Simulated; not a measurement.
# Cu24Sn8, r2SCAN: a self-consistent calculation at fixed positions

Program: an electronic-structure code (development build), plane waves with its own PAW datasets. The cell is a slab in vacuum. It was generated, and needn't be a real material.

## Input

Lengths are in Å, energies in eV and positions fractional. Keys for the starting density, mixing and convergence are left out.

```yaml
crystal:
  lattice:
    - [5.500262, 0.0, 0.0]
    - [0.233854, 6.577007, 0.0]
    - [0.0, 0.0, 22.336054]
  atoms:
    - { symbol: Cu, position: [0.987839, 0.350699, 0.095715], spin: 1.0 }
    - { symbol: Cu, position: [0.997503, 0.900709, 0.23817], spin: 1.0 }
    - { symbol: Cu, position: [0.985458, 0.426044, 0.383061], spin: 1.0 }
    - { symbol: Cu, position: [0.960849, 0.966267, 0.526661], spin: 1.0 }
    - { symbol: Cu, position: [0.490114, 0.945203, 0.118867], spin: 1.0 }
    - { symbol: Cu, position: [0.491039, 0.4883, 0.26353], spin: 1.0 }
    - { symbol: Cu, position: [0.48115, 0.020391, 0.405365], spin: 1.0 }
    - { symbol: Cu, position: [0.467099, 0.563177, 0.551457], spin: 1.0 }
    - { symbol: Sn, position: [0.982721, 0.942743, 0.119546] }
    - { symbol: Sn, position: [0.988721, 0.477004, 0.264431] }
    - { symbol: Sn, position: [0.976654, 0.028484, 0.405899] }
    - { symbol: Sn, position: [0.971409, 0.557258, 0.550905] }
    - { symbol: Sn, position: [0.488355, 0.362928, 0.096421] }
    - { symbol: Sn, position: [0.491473, 0.898898, 0.240211] }
    - { symbol: Sn, position: [0.485787, 0.43085, 0.383146] }
    - { symbol: Sn, position: [0.465199, 0.965093, 0.52644] }
    - { symbol: Cu, position: [0.253795, 0.681035, 0.046583], spin: 1.0 }
    - { symbol: Cu, position: [0.237022, 0.214003, 0.192495], spin: 1.0 }
    - { symbol: Cu, position: [0.228612, 0.749788, 0.334862], spin: 1.0 }
    - { symbol: Cu, position: [0.228011, 0.286333, 0.477632], spin: 1.0 }
    - { symbol: Cu, position: [0.741766, 0.677005, 0.047523], spin: 1.0 }
    - { symbol: Cu, position: [0.751234, 0.21222, 0.190022], spin: 1.0 }
    - { symbol: Cu, position: [0.731459, 0.747101, 0.336484], spin: 1.0 }
    - { symbol: Cu, position: [0.719914, 0.28543, 0.480353], spin: 1.0 }
    - { symbol: Cu, position: [0.741938, 0.098742, 0.024011], spin: 1.0 }
    - { symbol: Cu, position: [0.732668, 0.624409, 0.16683], spin: 1.0 }
    - { symbol: Cu, position: [0.732275, 0.158801, 0.313478], spin: 1.0 }
    - { symbol: Cu, position: [0.724529, 0.704881, 0.454648], spin: 1.0 }
    - { symbol: Cu, position: [0.248306, 0.084528, 0.023875], spin: 1.0 }
    - { symbol: Cu, position: [0.237992, 0.626675, 0.166451], spin: 1.0 }
    - { symbol: Cu, position: [0.233664, 0.169664, 0.31127], spin: 1.0 }
    - { symbol: Cu, position: [0.232104, 0.693338, 0.454221], spin: 1.0 }
kpoints:
  mp_grid: { grid: [4, 3, 1], shift: [0.0, 0.5, 0.0] }
magnetization:
  spin_polarized: true
scf:
  occupations: { method: fermi_dirac }
hamiltonian:
  pseudopotentials: { kind: paw }
  xc: r2scan
basis:
  ecutwfc: 500
```

## Result

- Free energy: -207450.5695 eV per cell, -6482.8303 eV per atom (its zero depends on the PAW datasets)
- Energy extrapolated to zero smearing: -207450.3803 eV per cell
- Valence electrons: 568
- k-points at the start of the run: 7
- Spin: collinear, with every site's spin moment under 0.01 μB

Electrons near each atom are the smooth valence density's integral over a sphere (radii in Å: Cu 1.40, Sn 1.40). The spheres may overlap, only waves up to 11 Å⁻¹ are summed, and the values aren't ionic charges.

| Atom | Electrons |
|---|---|
| Cu 1 | 18.50 |
| Cu 2 | 18.59 |
| Cu 3 | 18.62 |
| Cu 4 | 18.42 |
| Cu 5 | 18.58 |
| Cu 6 | 18.58 |
| Cu 7 | 18.63 |
| Cu 8 | 18.31 |
| Sn 9 | 12.41 |
| Sn 10 | 12.41 |
| Sn 11 | 12.42 |
| Sn 12 | 12.23 |
| Sn 13 | 12.39 |
| Sn 14 | 12.40 |
| Sn 15 | 12.46 |
| Sn 16 | 12.29 |
| Cu 17 | 18.31 |
| Cu 18 | 18.60 |
| Cu 19 | 18.58 |
| Cu 20 | 18.56 |
| Cu 21 | 18.32 |
| Cu 22 | 18.61 |
| Cu 23 | 18.59 |
| Cu 24 | 18.53 |
| Cu 25 | 18.27 |
| Cu 26 | 18.58 |
| Cu 27 | 18.63 |
| Cu 28 | 18.59 |
| Cu 29 | 18.29 |
| Cu 30 | 18.58 |
| Cu 31 | 18.65 |
| Cu 32 | 18.57 |

Long-wave Fourier components of the smooth valence density, as its integral over the cell times exp(-iG·r), in electrons:

| h k l | d, Å | Re | Im |
|---|---|---|---|
| 0 0 1 | 22.336 | -65.9 | -298 |
| 0 0 2 | 11.168 | 65.0 | -28.9 |
| 0 0 3 | 7.445 | -45.2 | -65.6 |
| 0 1 0 | 6.577 | 4.60 | 8.81 |
| 0 1 1 | 6.309 | 15.2 | -10.6 |
| 0 1 -1 | 6.309 | 23.9 | -2.84 |
| 0 1 2 | 5.667 | 15.2 | 19.3 |
| 0 1 -2 | 5.667 | -1.74 | 1.90 |
| 0 0 4 | 5.584 | 39.6 | -47.3 |
| 1 0 0 | 5.497 | -2.70 | 0.30 |
| 1 0 1 | 5.338 | 1.47 | -1.00 |
| 1 0 -1 | 5.338 | 2.03 | 1.13 |
| 1 0 2 | 4.932 | -2.49 | 2.05 |
| 1 0 -2 | 4.932 | -4.06 | 1.46 |

This state isn't known to be the ground state.
